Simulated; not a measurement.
# TiPbF6, PBE with spin-orbit coupling: a self-consistent calculation at fixed positions

Program: an electronic-structure code (development build), plane waves with its own PAW datasets. The cell is a known structure type with other elements put in, at an estimated volume. It was generated, and needn't be a real material.

## Input

Lengths are in Å, energies in eV and positions fractional. Keys for the starting density, mixing and convergence are left out.

```yaml
crystal:
  lattice:
    - [2.580674, 4.469856, 0.0]
    - [-2.580674, 4.469856, 0.0]
    - [-2.580674, 1.489949, 4.574754]
  atoms:
    - { symbol: Ti, position: [0.0, 0.0, 0.0], spin: 1, spin_axis: [-0.47268, 0.2729, 0.83791] }
    - { symbol: Pb, position: [0.5, 0.0, 0.5] }
    - { symbol: F, position: [0.239, 0.859, 0.76] }
    - { symbol: F, position: [0.902, 0.479, 0.76] }
    - { symbol: F, position: [0.619, 0.142, 0.76] }
    - { symbol: F, position: [0.761, 0.141, 0.24] }
    - { symbol: F, position: [0.098, 0.521, 0.24] }
    - { symbol: F, position: [0.381, 0.858, 0.24] }
kpoints:
  mp_grid: { grid: [4, 5, 4], shift: [0.5, 0.5, 0.5] }
magnetization:
  noncollinear: true
  spin_orbit: true
scf:
  occupations: { method: cold, width: 0.1059 }
hamiltonian:
  pseudopotentials: { kind: paw_fr }
  xc: pbe
basis:
  ecutwfc: 420
```

## Result

- Free energy: -19298.3737 eV per cell, -2412.2967 eV per atom (its zero depends on the PAW datasets)
- Energy extrapolated to zero smearing: -19298.3737 eV per cell
- Valence electrons: 68
- k-points at the start of the run: 40
- Spin: spinor wavefunctions, with every site's spin moment under 0.01 μB

Electrons near each atom are the smooth valence density's integral over a sphere (radii in Å: Ti 1.40, Pb 1.40, F 0.96). The spheres may overlap, only waves up to 11 Å⁻¹ are summed, and the values aren't ionic charges.

| Atom | Electrons |
|---|---|
| Ti 1 | 11.74 |
| Pb 2 | 12.48 |
| F 3 | 6.76 |
| F 4 | 6.76 |
| F 5 | 6.76 |
| F 6 | 6.76 |
| F 7 | 6.76 |
| F 8 | 6.76 |

Long-wave Fourier components of the smooth valence density, as its integral over the cell times exp(-iG·r), in electrons:

| h k l | d, Å | Re | Im |
|---|---|---|---|
| 0 0 1 | 4.575 | 1.29 | 0.00 |
| 0 1 1 | 4.250 | 0.87 | 0.00 |
| 1 0 0 | 4.250 | 0.88 | 0.00 |
| 1 1 0 | 4.250 | 0.88 | 0.00 |
| 0 1 0 | 3.745 | 20.4 | 0.00 |
| 1 0 -1 | 3.745 | 20.4 | 0.00 |
| 1 1 1 | 3.745 | 20.4 | 0.00 |
| 1 1 -1 | 2.722 | 10.8 | 0.00 |
| 0 1 2 | 2.722 | 10.8 | 0.00 |
| 1 0 1 | 2.722 | 10.8 | 0.00 |
| 1 -1 -1 | 2.581 | -1.85 | 0.00 |
| 1 2 1 | 2.581 | -1.85 | 0.00 |
| 2 1 0 | 2.581 | -1.85 | 0.00 |
| 0 1 -1 | 2.339 | -0.95 | 0.00 |

This state isn't known to be the ground state.
